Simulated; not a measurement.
# AgBiSe2, PBE: a self-consistent calculation at fixed positions

Program: an electronic-structure code (development build), plane waves with its own PAW datasets. The cell matches entry 9011022 of the Crystallography Open Database, at 1.013 times its volume per atom.

## Input

Lengths are in Å, energies in eV and positions fractional. Keys for the starting density, mixing and convergence are left out.

```yaml
crystal:
  lattice:
    - [1.240342, -3.994535, 0.0]
    - [0.0, 2.189828, -3.563626]
    - [5.812087, 3.994535, 0.0]
  atoms:
    - { symbol: Ag, position: [0.0, 0.0, 0.0] }
    - { symbol: Bi, position: [0.5, 0.5, 0.5] }
    - { symbol: Se, position: [0.26, 0.74, 0.78] }
    - { symbol: Se, position: [0.74, 0.26, 0.22] }
kpoints:
  mp_grid: { grid: [5, 5, 3], shift: [0.0, 0.0, 0.0] }
magnetization:
  spin_polarized: false
scf:
  occupations: { method: fermi_dirac }
  lower_state_search: "off"
hamiltonian:
  pseudopotentials: { kind: paw }
  xc: pbe
basis:
  ecutwfc: 420
```

## Result

- Free energy: -30926.1992 eV per cell, -7731.5498 eV per atom (its zero depends on the PAW datasets)
- Energy extrapolated to zero smearing: -30926.1935 eV per cell
- Valence electrons: 66
- k-points at the start of the run: 24
- Spin: not polarised

Electrons near each atom are the smooth valence density's integral over a sphere (radii in Å: Ag 1.40, Bi 1.40, Se 1.40). The spheres may overlap, only waves up to 11 Å⁻¹ are summed, and the values aren't ionic charges.

| Atom | Electrons |
|---|---|
| Ag 1 | 17.94 |
| Bi 2 | 12.59 |
| Se 3 | 14.95 |
| Se 4 | 14.95 |

Long-wave Fourier components of the smooth valence density, as its integral over the cell times exp(-iG·r), in electrons:

| h k l | d, Å | Re | Im |
|---|---|---|---|
| 0 0 1 | 6.626 | 10.0 | 0.00 |
| 0 1 0 | 3.564 | 3.39 | 0.00 |
| 1 0 0 | 3.564 | 3.39 | 0.00 |
| 1 -1 -1 | 3.564 | 3.39 | 0.00 |
| 1 0 -1 | 3.403 | -0.73 | 0.00 |
| 0 1 1 | 3.403 | -0.73 | 0.00 |
| 1 -1 0 | 3.403 | -0.73 | 0.00 |
| 0 0 2 | 3.313 | 0.58 | 0.00 |
| 0 1 -1 | 2.927 | 40.8 | 0.00 |
| 1 0 1 | 2.927 | 40.8 | 0.00 |
| 1 -1 -2 | 2.927 | 40.8 | 0.00 |
| 0 1 2 | 2.678 | -1.48 | 0.00 |
| 1 0 -2 | 2.678 | -1.48 | 0.00 |
| 1 -1 1 | 2.678 | -1.48 | 0.00 |

This state isn't known to be the ground state.
